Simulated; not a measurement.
# Si2CdSe4, a composed functional: a self-consistent calculation at fixed positions

Program: an electronic-structure code (development build), plane waves with its own PAW datasets. The cell is a known structure type with other elements put in, at an estimated volume, with no exact symmetry. It was generated, and needn't be a real material.

## Input

Lengths are in Å, energies in eV and positions fractional. Keys for the starting density, mixing and convergence are left out.

```yaml
crystal:
  lattice:
    - [-0.05757112, 5.56607571, 0.01126064]
    - [5.69414272, -0.05757112, -0.04065809]
    - [2.8550138, 2.7440805, -5.12078973]
  atoms:
    - { symbol: Si, position: [0.490788, 0.492153, 0.007634] }
    - { symbol: Si, position: [0.764129, 0.26144, 0.502635] }
    - { symbol: Cd, position: [0.985148, 0.972762, 0.016116] }
    - { symbol: Se, position: [0.363897, 0.380276, 0.727898] }
    - { symbol: Se, position: [0.567317, 0.13209, 0.267501] }
    - { symbol: Se, position: [0.859808, 0.848656, 0.756684] }
    - { symbol: Se, position: [0.130543, 0.586095, 0.277343] }
kpoints:
  mp_grid: { grid: [4, 4, 4], shift: [0.0, 0.5, 0.0] }
magnetization:
  spin_polarized: false
scf:
  occupations: { method: fermi_dirac, width: 0.0526 }
  lower_state_search: "off"
hamiltonian:
  pseudopotentials: { kind: paw }
  xc: { exchange: { rpbe: 0.5, pbe: 0.5 }, correlation: lyp }
basis:
  ecutwfc: 420
```

## Result

- Free energy: -31418.4830 eV per cell, -4488.3547 eV per atom (its zero depends on the PAW datasets)
- Energy extrapolated to zero smearing: -31418.4585 eV per cell
- Valence electrons: 92
- k-points at the start of the run: 32
- Spin: not polarised

Electrons near each atom are the smooth valence density's integral over a sphere (radii in Å: Si 1.40, Cd 1.40, Se 1.40). The spheres may overlap, only waves up to 11 Å⁻¹ are summed, and the values aren't ionic charges.

| Atom | Electrons |
|---|---|
| Si 1 | 3.71 |
| Si 2 | 3.56 |
| Cd 3 | 19.00 |
| Se 4 | 15.16 |
| Se 5 | 15.20 |
| Se 6 | 15.29 |
| Se 7 | 15.36 |

Long-wave Fourier components of the smooth valence density, as its integral over the cell times exp(-iG·r), in electrons:

| h k l | d, Å | Re | Im |
|---|---|---|---|
| 0 0 1 | 5.106 | 11.8 | -1.62 |
| 0 1 1 | 5.003 | 12.4 | 5.64 |
| 0 1 0 | 4.942 | 9.56 | -0.93 |
| 1 0 0 | 4.894 | 11.2 | -0.37 |
| 1 0 1 | 4.879 | 11.1 | 3.50 |
| 1 -1 0 | 4.021 | 17.0 | -2.33 |
| 1 1 1 | 3.939 | 15.5 | 1.08 |
| 1 -1 -1 | 3.179 | 20.1 | -43.3 |
| 1 -1 1 | 3.139 | 16.2 | 40.4 |
| 1 1 2 | 3.130 | 21.2 | -43.3 |
| 1 1 0 | 3.108 | 6.47 | 47.1 |
| 0 1 2 | 2.940 | 12.3 | 0.75 |
| 1 0 -1 | 2.909 | 16.6 | 1.56 |
| 0 1 -1 | 2.903 | 17.8 | 5.27 |

This state isn't known to be the ground state.
